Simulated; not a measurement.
# Ni2C2O6, a composed functional: a self-consistent calculation at fixed positions

Program: an electronic-structure code (development build), plane waves with its own PAW datasets. The cell is a known structure type with other elements put in, at an estimated volume. It was generated, and needn't be a real material.

## Input

Lengths are in Å, energies in eV and positions fractional. Keys for the starting density, mixing and convergence are left out.

```yaml
crystal:
  lattice:
    - [4.41351617, 0.0, 0.0]
    - [-2.20675759, 3.82221799, 0.0]
    - [-2.20675759, 1.27406969, 4.76840366]
  atoms:
    - { symbol: Ni, position: [0.0, 0.0, 0.0] }
    - { symbol: Ni, position: [0.5, 0.5, 0.5] }
    - { symbol: C, position: [0.25, 0.75, 0.75] }
    - { symbol: C, position: [0.75, 0.25, 0.25] }
    - { symbol: O, position: [0.529, 0.75, 0.75] }
    - { symbol: O, position: [0.25, 0.029, 0.75] }
    - { symbol: O, position: [0.971, 0.471, 0.75] }
    - { symbol: O, position: [0.471, 0.25, 0.25] }
    - { symbol: O, position: [0.75, 0.971, 0.25] }
    - { symbol: O, position: [0.029, 0.529, 0.25] }
kpoints:
  mp_grid: { grid: [5, 5, 4], shift: [0.0, 0.0, 0.5] }
magnetization:
  spin_polarized: false
scf:
  occupations: { method: fermi_dirac, width: 0.0161 }
  lower_state_search: "off"
hamiltonian:
  pseudopotentials: { kind: paw }
  xc: { exchange: { rpbe: 0.79, b88: 0.21 }, correlation: pbe }
basis:
  ecutwfc: 420
```

## Result

- Free energy: -15602.4000 eV per cell, -1560.2400 eV per atom (its zero depends on the PAW datasets)
- Energy extrapolated to zero smearing: -15602.3956 eV per cell
- Valence electrons: 80
- k-points at the start of the run: 30
- Spin: not polarised

Electrons near each atom are the smooth valence density's integral over a sphere (radii in Å: Ni 1.38, C 1.06, O 0.95). The spheres may overlap, only waves up to 11 Å⁻¹ are summed, and the values aren't ionic charges.

| Atom | Electrons |
|---|---|
| Ni 1 | 18.09 |
| Ni 2 | 18.09 |
| C 3 | 6.71 |
| C 4 | 6.71 |
| O 5 | 6.10 |
| O 6 | 6.10 |
| O 7 | 6.10 |
| O 8 | 6.10 |
| O 9 | 6.10 |
| O 10 | 6.10 |

Long-wave Fourier components of the smooth valence density, as its integral over the cell times exp(-iG·r), in electrons:

| h k l | d, Å | Re | Im |
|---|---|---|---|
| 0 1 1 | 3.371 | 17.8 | 0.00 |
| 1 0 -1 | 3.371 | 17.8 | 0.00 |
| 1 -1 0 | 3.371 | 17.8 | 0.00 |
| 0 1 -1 | 2.611 | 33.8 | 0.00 |
| 1 0 1 | 2.611 | 33.8 | 0.00 |
| 1 -1 -2 | 2.611 | 33.8 | 0.00 |
| 0 0 2 | 2.384 | -1.58 | 0.00 |
| 1 1 0 | 2.207 | 16.4 | 0.00 |
| 1 -2 -1 | 2.207 | 16.4 | 0.00 |
| 2 -1 -1 | 2.207 | 16.4 | 0.00 |
| 1 1 1 | 2.003 | 14.2 | 0.00 |
| 1 1 -1 | 2.003 | -14.2 | 0.00 |
| 1 -2 0 | 2.003 | 14.2 | 0.00 |
| 1 -2 -2 | 2.003 | -14.2 | 0.00 |

This state isn't known to be the ground state.
